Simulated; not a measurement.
# LiBe15S16, PBE: a self-consistent calculation at fixed positions

Program: an electronic-structure code (development build), plane waves with its own PAW datasets. The cell is a crystal's, with a point defect. It was generated, and needn't be a real material.

## Input

Lengths are in Å, energies in eV and positions fractional. Keys for the starting density, mixing and convergence are left out.

```yaml
crystal:
  lattice:
    - [-4.94233651, 4.94233651, 4.94233651]
    - [4.94233651, -4.94233651, 4.94233651]
    - [4.94233651, 4.94233651, -4.94233651]
  atoms:
    - { symbol: Li, position: [0.0, 0.0, 0.0] }
    - { symbol: Be, position: [0.0, 0.25, 0.75] }
    - { symbol: Be, position: [0.0, 0.5, 0.5] }
    - { symbol: Be, position: [0.0, 0.75, 0.25] }
    - { symbol: Be, position: [0.25, 0.0, 0.75] }
    - { symbol: Be, position: [0.25, 0.25, 0.5] }
    - { symbol: Be, position: [0.25, 0.5, 0.25] }
    - { symbol: Be, position: [0.25, 0.75, 0.0] }
    - { symbol: Be, position: [0.5, 0.0, 0.5] }
    - { symbol: Be, position: [0.5, 0.25, 0.25] }
    - { symbol: Be, position: [0.5, 0.5, 0.0] }
    - { symbol: Be, position: [0.5, 0.75, 0.75] }
    - { symbol: Be, position: [0.75, 0.0, 0.25] }
    - { symbol: Be, position: [0.75, 0.25, 0.0] }
    - { symbol: Be, position: [0.75, 0.5, 0.75] }
    - { symbol: Be, position: [0.75, 0.75, 0.5] }
    - { symbol: S, position: [0.262852298, 0.262852298, 0.262852298], spin: 0.25 }
    - { symbol: S, position: [0.25, 0.5, 0.0] }
    - { symbol: S, position: [0.25, 0.75, 0.75] }
    - { symbol: S, position: [0.25, 0.0, 0.5] }
    - { symbol: S, position: [0.5, 0.25, 0.0] }
    - { symbol: S, position: [0.5, 0.5, 0.75] }
    - { symbol: S, position: [0.5, 0.75, 0.5] }
    - { symbol: S, position: [0.5, 0.0, 0.25] }
    - { symbol: S, position: [0.75, 0.25, 0.75] }
    - { symbol: S, position: [0.75, 0.5, 0.5] }
    - { symbol: S, position: [0.75, 0.75, 0.25] }
    - { symbol: S, position: [0.737147702, 0.0, 0.0], spin: 0.25 }
    - { symbol: S, position: [0.0, 0.25, 0.5] }
    - { symbol: S, position: [0.0, 0.5, 0.25] }
    - { symbol: S, position: [0.0, 0.737147702, 0.0], spin: 0.25 }
    - { symbol: S, position: [0.0, 0.0, 0.737147702], spin: 0.25 }
kpoints:
  mp_grid: { grid: [3, 3, 3], shift: [0.0, 0.0, 0.0] }
magnetization:
  spin_polarized: true
scf:
  occupations: { method: fermi_dirac, width: 0.0705 }
hamiltonian:
  pseudopotentials: { kind: paw }
  xc: pbe
basis:
  ecutwfc: 420
```

## Result

- Free energy: -16061.8081 eV per cell, -501.9315 eV per atom (its zero depends on the PAW datasets)
- Energy extrapolated to zero smearing: -16061.7752 eV per cell
- Valence electrons: 129
- k-points at the start of the run: 4
- Spin: collinear, with every site's spin moment under 0.01 μB

Electrons near each atom are the smooth valence density's integral over a sphere (radii in Å: Li 1.40, Be 1.31, S 1.32). The spheres may overlap, only waves up to 11 Å⁻¹ are summed, and the values aren't ionic charges.

| Atom | Electrons |
|---|---|
| Li 1 | 3.45 |
| Be 2 | 2.27 |
| Be 3 | 2.24 |
| Be 4 | 2.27 |
| Be 5 | 2.27 |
| Be 6 | 2.27 |
| Be 7 | 2.27 |
| Be 8 | 2.27 |
| Be 9 | 2.24 |
| Be 10 | 2.27 |
| Be 11 | 2.24 |
| Be 12 | 2.27 |
| Be 13 | 2.27 |
| Be 14 | 2.27 |
| Be 15 | 2.27 |
| Be 16 | 2.27 |
| S 17 | 5.51 |
| S 18 | 5.52 |
| S 19 | 5.52 |
| S 20 | 5.52 |
| S 21 | 5.52 |
| S 22 | 5.52 |
| S 23 | 5.52 |
| S 24 | 5.52 |
| S 25 | 5.52 |
| S 26 | 5.52 |
| S 27 | 5.52 |
| S 28 | 5.51 |
| S 29 | 5.52 |
| S 30 | 5.52 |
| S 31 | 5.51 |
| S 32 | 5.51 |

Long-wave Fourier components of the smooth valence density, as its integral over the cell times exp(-iG·r), in electrons:

| h k l | d, Å | Re | Im |
|---|---|---|---|
| 0 0 1 | 6.989 | 0.33 | 0.00 |
| 0 1 0 | 6.989 | 0.33 | 0.00 |
| 0 1 -1 | 6.989 | 0.33 | 0.00 |
| 1 0 0 | 6.989 | 0.33 | 0.00 |
| 1 0 -1 | 6.989 | 0.33 | 0.00 |
| 1 -1 0 | 6.989 | 0.33 | 0.00 |
| 1 1 -1 | 4.942 | -0.27 | 0.00 |
| 1 -1 1 | 4.942 | -0.27 | 0.00 |
| 1 -1 -1 | 4.942 | -0.27 | 0.00 |
| 0 1 1 | 4.035 | 0.70 | 0.68 |
| 0 1 -2 | 4.035 | 0.70 | 0.68 |
| 0 2 -1 | 4.035 | 0.70 | -0.68 |
| 1 0 1 | 4.035 | 0.70 | 0.68 |
| 1 0 -2 | 4.035 | 0.70 | 0.68 |

This state isn't known to be the ground state.
